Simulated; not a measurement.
# TaO2H2, PBE: a self-consistent calculation at fixed positions

Program: an electronic-structure code (development build), plane waves with its own PAW datasets. The cell is a known structure type with other elements put in, then strained and with its atoms displaced. It was generated, and needn't be a real material.

## Input

Lengths are in Å, energies in eV and positions fractional. Keys for the starting density, mixing and convergence are left out.

```yaml
crystal:
  lattice:
    - [1.619639, 2.810761, -9.9e-05]
    - [-1.618318, 2.809998, 0.000376]
    - [-0.000654, 0.00022, 4.465139]
  atoms:
    - { symbol: Ta, position: [0.984328, 0.008042, 0.995974] }
    - { symbol: O, position: [0.340197, 0.333361, 0.23193] }
    - { symbol: O, position: [0.659147, 0.676798, 0.775217] }
    - { symbol: H, position: [0.339258, 0.336618, 0.445454] }
    - { symbol: H, position: [0.671458, 0.674299, 0.555858] }
kpoints:
  mp_grid: { grid: [6, 6, 4], shift: [0.5, 0.5, 0.0] }
magnetization:
  spin_polarized: false
scf:
  occupations: { method: fermi_dirac, width: 0.1059 }
  lower_state_search: "off"
hamiltonian:
  pseudopotentials: { kind: paw }
  xc: pbe
basis:
  ecutwfc: 420
```

## Result

- Free energy: -11097.1467 eV per cell, -2219.4293 eV per atom (its zero depends on the PAW datasets)
- Energy extrapolated to zero smearing: -11097.1046 eV per cell
- Valence electrons: 27
- k-points at the start of the run: 72
- Spin: not polarised

Electrons near each atom are the smooth valence density's integral over a sphere (radii in Å: Ta 1.40, O 0.95, H 0.66). The spheres may overlap, only waves up to 11 Å⁻¹ are summed, and the values aren't ionic charges.

| Atom | Electrons |
|---|---|
| Ta 1 | 11.63 |
| O 2 | 5.97 |
| O 3 | 5.97 |
| H 4 | 1.10 |
| H 5 | 1.03 |

Long-wave Fourier components of the smooth valence density, as its integral over the cell times exp(-iG·r), in electrons:

| h k l | d, Å | Re | Im |
|---|---|---|---|
| 0 0 1 | 4.465 | 9.31 | 0.20 |
| 1 1 0 | 2.810 | 1.56 | 0.47 |
| 1 0 0 | 2.806 | 1.11 | 0.61 |
| 0 1 0 | 2.805 | 1.71 | -0.18 |
| 1 1 1 | 2.379 | 11.3 | 0.00 |
| 1 1 -1 | 2.378 | -1.94 | 0.16 |
| 1 0 -1 | 2.376 | 11.1 | 0.48 |
| 1 0 1 | 2.376 | -1.81 | 0.74 |
| 0 1 1 | 2.376 | -2.00 | 0.25 |
| 0 1 -1 | 2.375 | 11.4 | -0.44 |
| 0 0 2 | 2.233 | -2.00 | 0.53 |
| 1 1 2 | 1.748 | 5.40 | 0.02 |
| 1 1 -2 | 1.748 | 3.90 | 0.01 |
| 1 0 -2 | 1.747 | 5.61 | 0.30 |

This state isn't known to be the ground state.
